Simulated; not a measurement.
# Fe3As3Mn3Ga4Cu2, RPBE: a self-consistent calculation at fixed positions

Program: an electronic-structure code (development build), plane waves with its own PAW datasets. The cell is a stack of two films. It was generated, and needn't be a real material.

## Input

Lengths are in Å, energies in eV and positions fractional. Keys for the starting density, mixing and convergence are left out.

```yaml
crystal:
  lattice:
    - [5.961329, 0.07793, -0.060915]
    - [-0.041045, -3.288917, -0.033725]
    - [-0.117858, 0.123889, 11.823395]
  atoms:
    - { symbol: Fe, position: [0.293617, 0.176777, 0.123983], spin: 4.0 }
    - { symbol: Fe, position: [0.898909, 0.183843, 0.250187], spin: 4.0 }
    - { symbol: Fe, position: [0.28658, 0.19863, 0.407764], spin: 4.0 }
    - { symbol: As, position: [0.644462, 0.223774, 0.448967] }
    - { symbol: As, position: [0.60763, 0.181197, 0.088152] }
    - { symbol: As, position: [0.158728, 0.775828, 0.249482] }
    - { symbol: Mn, position: [0.942245, 0.659371, 0.484997], spin: 4.5 }
    - { symbol: Mn, position: [0.554611, 0.656741, 0.281583], spin: 4.5 }
    - { symbol: Mn, position: [0.967964, 0.62563, 0.040611], spin: 4.5 }
    - { symbol: Ga, position: [0.782189, 0.295578, 0.719125] }
    - { symbol: Ga, position: [0.771124, 0.289613, 0.928127] }
    - { symbol: Ga, position: [0.199686, 0.291908, 0.711257] }
    - { symbol: Ga, position: [0.221389, 0.24381, 0.90289] }
    - { symbol: Cu, position: [0.513157, 0.759806, 0.579596], spin: 1.0 }
    - { symbol: Cu, position: [0.513172, 0.747809, 0.800019], spin: 1.0 }
kpoints:
  mp_grid: { grid: [3, 6, 2], shift: [0.0, 0.5, 0.5] }
magnetization:
  spin_polarized: true
scf:
  occupations: { method: methfessel_paxton, width: 0.164 }
hamiltonian:
  pseudopotentials: { kind: paw }
  xc: rpbe
basis:
  ecutwfc: 420
```

## Result

- Free energy: -68161.0263 eV per cell, -4544.0684 eV per atom (its zero depends on the PAW datasets)
- Energy extrapolated to zero smearing: -68161.0287 eV per cell
- Valence electrons: 228
- k-points at the start of the run: 18
- Spin: collinear

Electrons near each atom are the smooth valence density's integral over a sphere (radii in Å: Fe 1.40, As 1.40, Mn 1.40, Ga 1.40, Cu 1.40). The spheres may overlap, only waves up to 11 Å⁻¹ are summed, and the values aren't ionic charges. The spin moments are the program's own, from other spheres that don't overlap.

| Atom | Electrons | Spin moment, μB |
|---|---|---|
| Fe 1 | 16.58 | 1.03 |
| Fe 2 | 16.01 | 1.62 |
| Fe 3 | 15.74 | 1.94 |
| As 4 | 14.65 | -0.07 |
| As 5 | 14.94 | -0.03 |
| As 6 | 14.88 | -0.04 |
| Mn 7 | 14.20 | 3.29 |
| Mn 8 | 14.43 | 3.09 |
| Mn 9 | 14.67 | 2.70 |
| Ga 10 | 12.06 | 0.00 |
| Ga 11 | 12.81 | -0.01 |
| Ga 12 | 12.04 | 0.00 |
| Ga 13 | 12.12 | -0.02 |
| Cu 14 | 18.55 | -0.01 |
| Cu 15 | 18.63 | 0.01 |

Long-wave Fourier components of the smooth valence density, as its integral over the cell times exp(-iG·r), in electrons:

| h k l | d, Å | Re | Im |
|---|---|---|---|
| 0 0 1 | 11.820 | -0.98 | -17.2 |
| 1 0 0 | 5.959 | -19.3 | 3.41 |
| 0 0 2 | 5.910 | -7.21 | 1.68 |
| 1 0 -1 | 5.365 | 20.9 | 12.2 |
| 1 0 1 | 5.277 | 5.43 | -18.9 |
| 1 0 -2 | 4.240 | 4.93 | 10.9 |
| 1 0 2 | 4.154 | 4.62 | 13.4 |
| 0 0 3 | 3.940 | -12.8 | -10.2 |
| 1 0 -3 | 3.318 | 19.3 | -5.14 |
| 0 1 0 | 3.288 | -4.19 | -23.7 |
| 1 0 3 | 3.256 | 9.71 | 11.3 |
| 0 1 -1 | 3.185 | 6.01 | -7.84 |
| 0 1 1 | 3.150 | -4.60 | -32.4 |
| 2 0 0 | 2.979 | 0.20 | -9.50 |

This state isn't known to be the ground state.
